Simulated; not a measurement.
# Rb2Al2F8, a composed functional: a self-consistent calculation at fixed positions

Program: an electronic-structure code (development build), plane waves with its own PAW datasets. The cell is strained, with displaced atoms. It was generated, and needn't be a real material.

## Input

Lengths are in Å, energies in eV and positions fractional. Keys for the starting density, mixing and convergence are left out.

```yaml
crystal:
  lattice:
    - [5.219774, -0.002474, -0.114257]
    - [-0.002474, 5.202106, -0.007714]
    - [-0.139915, -0.009447, 6.286688]
  atoms:
    - { symbol: Rb, position: [0.967809, 0.510974, 0.50343] }
    - { symbol: Rb, position: [0.501431, 0.030689, 0.533297] }
    - { symbol: Al, position: [0.014554, 0.004414, 0.986533] }
    - { symbol: Al, position: [0.44211, 0.49621, 0.017369] }
    - { symbol: F, position: [0.258521, 0.232317, 0.00668] }
    - { symbol: F, position: [0.813525, 0.270249, 0.992828] }
    - { symbol: F, position: [0.773109, 0.753003, 0.992016] }
    - { symbol: F, position: [0.22006, 0.701221, 0.974805] }
    - { symbol: F, position: [0.014704, 0.033559, 0.280962] }
    - { symbol: F, position: [0.505762, 0.492579, 0.666555] }
    - { symbol: F, position: [0.00171, 0.001787, 0.717147] }
    - { symbol: F, position: [0.502389, 0.497618, 0.250489] }
kpoints:
  mp_grid: { grid: [4, 4, 3], shift: [0.0, 0.5, 0.5] }
magnetization:
  spin_polarized: false
scf:
  occupations: { method: gaussian, width: 0.0211 }
  lower_state_search: "off"
hamiltonian:
  pseudopotentials: { kind: paw }
  xc:
    exchange: { pbe: { weight: 1.0, kappa: 0.983, mu: 0.1873 } }
    correlation: lyp
basis:
  ecutwfc: 420
```

## Result

- Free energy: -14039.0036 eV per cell, -1169.9170 eV per atom (its zero depends on the PAW datasets)
- Energy extrapolated to zero smearing: -14039.0036 eV per cell
- Valence electrons: 80
- k-points at the start of the run: 24
- Spin: not polarised

Electrons near each atom are the smooth valence density's integral over a sphere (radii in Å: Rb 1.40, Al 1.40, F 0.96). The spheres may overlap, only waves up to 11 Å⁻¹ are summed, and the values aren't ionic charges.

| Atom | Electrons |
|---|---|
| Rb 1 | 7.46 |
| Rb 2 | 7.47 |
| Al 3 | 5.14 |
| Al 4 | 6.19 |
| F 5 | 6.89 |
| F 6 | 6.79 |
| F 7 | 6.77 |
| F 8 | 6.87 |
| F 9 | 6.74 |
| F 10 | 6.69 |
| F 11 | 6.80 |
| F 12 | 6.88 |

Long-wave Fourier components of the smooth valence density, as its integral over the cell times exp(-iG·r), in electrons:

| h k l | d, Å | Re | Im |
|---|---|---|---|
| 0 0 1 | 6.282 | 9.86 | 2.13 |
| 1 0 0 | 5.216 | 4.39 | 0.14 |
| 0 1 0 | 5.202 | -2.18 | -2.98 |
| 1 0 -1 | 4.103 | 5.47 | -2.09 |
| 0 1 -1 | 4.013 | 1.16 | -1.04 |
| 0 1 1 | 4.001 | -2.98 | 2.50 |
| 1 0 1 | 3.929 | 4.30 | -1.43 |
| 1 -1 0 | 3.685 | 15.7 | -1.43 |
| 1 1 0 | 3.681 | 13.7 | -0.86 |
| 1 1 -1 | 3.223 | 5.38 | 1.21 |
| 1 -1 -1 | 3.220 | 3.80 | 5.83 |
| 0 0 2 | 3.141 | 12.6 | -4.75 |
| 1 -1 1 | 3.139 | 5.40 | -0.02 |
| 1 1 1 | 3.131 | 0.90 | 0.03 |

This state isn't known to be the ground state.
